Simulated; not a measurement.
# O6HSr2Ni, PBE: a self-consistent calculation at fixed positions

Program: an electronic-structure code (development build), plane waves with its own PAW datasets. The cell is a known structure type with other elements put in, then strained and with its atoms displaced. It was generated, and needn't be a real material.

## Input

Lengths are in Å, energies in eV and positions fractional. Keys for the starting density, mixing and convergence are left out.

```yaml
crystal:
  lattice:
    - [-0.016477, 5.40787, -0.010703]
    - [5.483178, -0.016477, -0.005112]
    - [2.73699, 2.703317, -3.92123]
  atoms:
    - { symbol: O, position: [0.193092, 0.294417, 0.005209] }
    - { symbol: O, position: [0.327114, 0.780552, 0.958917] }
    - { symbol: O, position: [0.799385, 0.722967, 0.978124] }
    - { symbol: O, position: [0.659199, 0.198873, 0.072604] }
    - { symbol: O, position: [0.240869, 0.242172, 0.499783] }
    - { symbol: O, position: [0.763702, 0.735351, 0.490093] }
    - { symbol: H, position: [0.500154, 0.460442, 0.01275] }
    - { symbol: Sr, position: [0.750092, 0.240874, 0.485316] }
    - { symbol: Sr, position: [0.239704, 0.777727, 0.521426] }
    - { symbol: Ni, position: [0.011602, 0.99925, 0.980433] }
kpoints:
  mp_grid: { grid: [4, 4, 5], shift: [0.5, 0.5, 0.0] }
magnetization:
  spin_polarized: false
scf:
  occupations: { method: fermi_dirac }
  lower_state_search: "off"
hamiltonian:
  pseudopotentials: { kind: paw }
  xc: pbe
basis:
  ecutwfc: 420
```

## Result

- Free energy: -16342.8474 eV per cell, -1634.2847 eV per atom (its zero depends on the PAW datasets)
- Energy extrapolated to zero smearing: -16342.6250 eV per cell
- Valence electrons: 75
- k-points at the start of the run: 40
- Spin: not polarised

Electrons near each atom are the smooth valence density's integral over a sphere (radii in Å: O 0.95, H 0.66, Sr 1.40, Ni 1.38). The spheres may overlap, only waves up to 11 Å⁻¹ are summed, and the values aren't ionic charges.

| Atom | Electrons |
|---|---|
| O 1 | 5.47 |
| O 2 | 5.42 |
| O 3 | 5.49 |
| O 4 | 5.46 |
| O 5 | 5.49 |
| O 6 | 5.44 |
| H 7 | 0.34 |
| Sr 8 | 8.10 |
| Sr 9 | 8.18 |
| Ni 10 | 18.17 |

Long-wave Fourier components of the smooth valence density, as its integral over the cell times exp(-iG·r), in electrons:

| h k l | d, Å | Re | Im |
|---|---|---|---|
| 0 1 1 | 4.495 | 7.83 | 2.17 |
| 0 1 0 | 4.487 | 16.4 | 0.12 |
| 1 0 1 | 4.457 | 16.2 | 1.14 |
| 1 0 0 | 4.441 | 14.0 | -1.27 |
| 0 0 1 | 3.913 | 12.6 | 1.29 |
| 1 -1 0 | 3.862 | 12.2 | -2.36 |
| 1 1 1 | 3.839 | 12.6 | 2.22 |
| 1 -1 1 | 2.751 | 12.3 | 3.42 |
| 1 -1 -1 | 2.747 | 12.6 | -1.15 |
| 1 1 2 | 2.746 | 12.6 | -0.60 |
| 0 2 1 | 2.741 | 13.6 | 2.38 |
| 1 1 0 | 2.735 | 10.7 | -0.56 |
| 2 0 1 | 2.704 | 16.2 | -0.57 |
| 0 1 2 | 2.357 | 6.73 | 2.84 |

This state isn't known to be the ground state.
